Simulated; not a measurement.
# LaSiAl2Ru2, PBEsol: a self-consistent calculation at fixed positions

Program: an electronic-structure code (development build), plane waves with its own PAW datasets. The cell is a known structure type with other elements put in, at an estimated volume. It was generated, and needn't be a real material.

## Input

Lengths are in Å, energies in eV and positions fractional. Keys for the starting density, mixing and convergence are left out.

```yaml
crystal:
  lattice:
    - [4.409621, 0.0, 0.0]
    - [0.0, 4.409621, 0.0]
    - [0.0, 0.0, 5.929032]
  atoms:
    - { symbol: La, position: [0.0, 0.0, 0.5] }
    - { symbol: Si, position: [0.0, 0.0, 0.0] }
    - { symbol: Al, position: [0.5, 0.5, 0.2537] }
    - { symbol: Al, position: [0.5, 0.5, 0.7463] }
    - { symbol: Ru, position: [0.0, 0.5, 0.0] }
    - { symbol: Ru, position: [0.5, 0.0, 0.0] }
kpoints:
  mp_grid: { grid: [4, 4, 3], shift: [0.5, 0.5, 0.0] }
magnetization:
  spin_polarized: false
scf:
  occupations: { method: fermi_dirac, width: 0.0104 }
  lower_state_search: "off"
hamiltonian:
  pseudopotentials: { kind: paw }
  xc: pbesol
basis:
  ecutwfc: 420
```

## Result

- Free energy: -19467.6044 eV per cell, -3244.6007 eV per atom (its zero depends on the PAW datasets)
- Energy extrapolated to zero smearing: -19467.6023 eV per cell
- Valence electrons: 53
- k-points at the start of the run: 6
- Spin: not polarised

Electrons near each atom are the smooth valence density's integral over a sphere (radii in Å: La 1.40, Si 1.40, Al 1.40, Ru 1.40). The spheres may overlap, only waves up to 11 Å⁻¹ are summed, and the values aren't ionic charges.

| Atom | Electrons |
|---|---|
| La 1 | 8.18 |
| Si 2 | 4.60 |
| Al 3 | 2.10 |
| Al 4 | 2.10 |
| Ru 5 | 15.46 |
| Ru 6 | 15.46 |

Long-wave Fourier components of the smooth valence density, as its integral over the cell times exp(-iG·r), in electrons:

| h k l | d, Å | Re | Im |
|---|---|---|---|
| 0 0 1 | 5.929 | 22.5 | 0.00 |
| 0 1 0 | 4.410 | 5.99 | 0.00 |
| 1 0 0 | 4.410 | 5.99 | 0.00 |
| 0 1 1 | 3.538 | -3.45 | 0.00 |
| 0 1 -1 | 3.538 | -3.45 | 0.00 |
| 1 0 1 | 3.538 | -3.45 | 0.00 |
| 1 0 -1 | 3.538 | -3.45 | 0.00 |
| 1 1 0 | 3.118 | -13.6 | 0.00 |
| 1 -1 0 | 3.118 | -13.6 | 0.00 |
| 0 0 2 | 2.965 | 22.9 | 0.00 |
| 1 1 1 | 2.760 | -20.4 | 0.00 |
| 1 1 -1 | 2.760 | -20.4 | 0.00 |
| 1 -1 1 | 2.760 | -20.4 | 0.00 |
| 1 -1 -1 | 2.760 | -20.4 | 0.00 |

This state isn't known to be the ground state.
